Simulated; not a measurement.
# Os2NdB2, PBE: a self-consistent calculation at fixed positions

Program: an electronic-structure code (development build), plane waves with its own PAW datasets. The cell is a known structure type with other elements put in, at an estimated volume. It was generated, and needn't be a real material.

## Input

Lengths are in Å, energies in eV and positions fractional. Keys for the starting density, mixing and convergence are left out.

```yaml
crystal:
  lattice:
    - [0.0, 3.885293, 0.0]
    - [3.885293, 0.0, 0.0]
    - [1.942646, 1.942646, -4.514341]
  atoms:
    - { symbol: Os, position: [0.75, 0.25, 0.5] }
    - { symbol: Os, position: [0.25, 0.75, 0.5] }
    - { symbol: Nd, position: [0.0, 0.0, 0.0] }
    - { symbol: B, position: [0.375, 0.375, 0.25] }
    - { symbol: B, position: [0.625, 0.625, 0.75] }
kpoints:
  mp_grid: { grid: [5, 5, 4], shift: [0.5, 0.5, 0.5] }
magnetization:
  spin_polarized: false
scf:
  occupations: { method: fermi_dirac }
  lower_state_search: "off"
hamiltonian:
  pseudopotentials: { kind: paw }
  xc: pbe
basis:
  ecutwfc: 420
```

## Result

- Free energy: -30411.9878 eV per cell, -6082.3976 eV per atom (its zero depends on the PAW datasets)
- Energy extrapolated to zero smearing: -30411.7735 eV per cell
- Valence electrons: 52
- k-points at the start of the run: 30
- Spin: not polarised

Electrons near each atom are the smooth valence density's integral over a sphere (radii in Å: Os 1.40, Nd 1.40, B 1.15). The spheres may overlap, only waves up to 11 Å⁻¹ are summed, and the values aren't ionic charges.

| Atom | Electrons |
|---|---|
| Os 1 | 15.22 |
| Os 2 | 15.22 |
| Nd 3 | 11.75 |
| B 4 | 2.94 |
| B 5 | 2.94 |

Long-wave Fourier components of the smooth valence density, as its integral over the cell times exp(-iG·r), in electrons:

| h k l | d, Å | Re | Im |
|---|---|---|---|
| 0 0 1 | 4.514 | -14.9 | 0.00 |
| 0 1 0 | 3.569 | 5.53 | 0.00 |
| 0 1 1 | 3.569 | 5.53 | 0.00 |
| 1 0 0 | 3.569 | 5.53 | 0.00 |
| 1 0 1 | 3.569 | 5.53 | 0.00 |
| 1 1 1 | 2.747 | -8.35 | 0.00 |
| 1 -1 0 | 2.747 | -8.35 | 0.00 |
| 0 1 2 | 2.379 | 5.73 | 0.00 |
| 0 1 -1 | 2.379 | 5.73 | 0.00 |
| 1 0 2 | 2.379 | 5.73 | 0.00 |
| 1 0 -1 | 2.379 | 5.73 | 0.00 |
| 1 1 0 | 2.347 | 17.7 | 0.00 |
| 1 1 2 | 2.347 | 17.7 | 0.00 |
| 1 -1 1 | 2.347 | 17.7 | 0.00 |

This state isn't known to be the ground state.
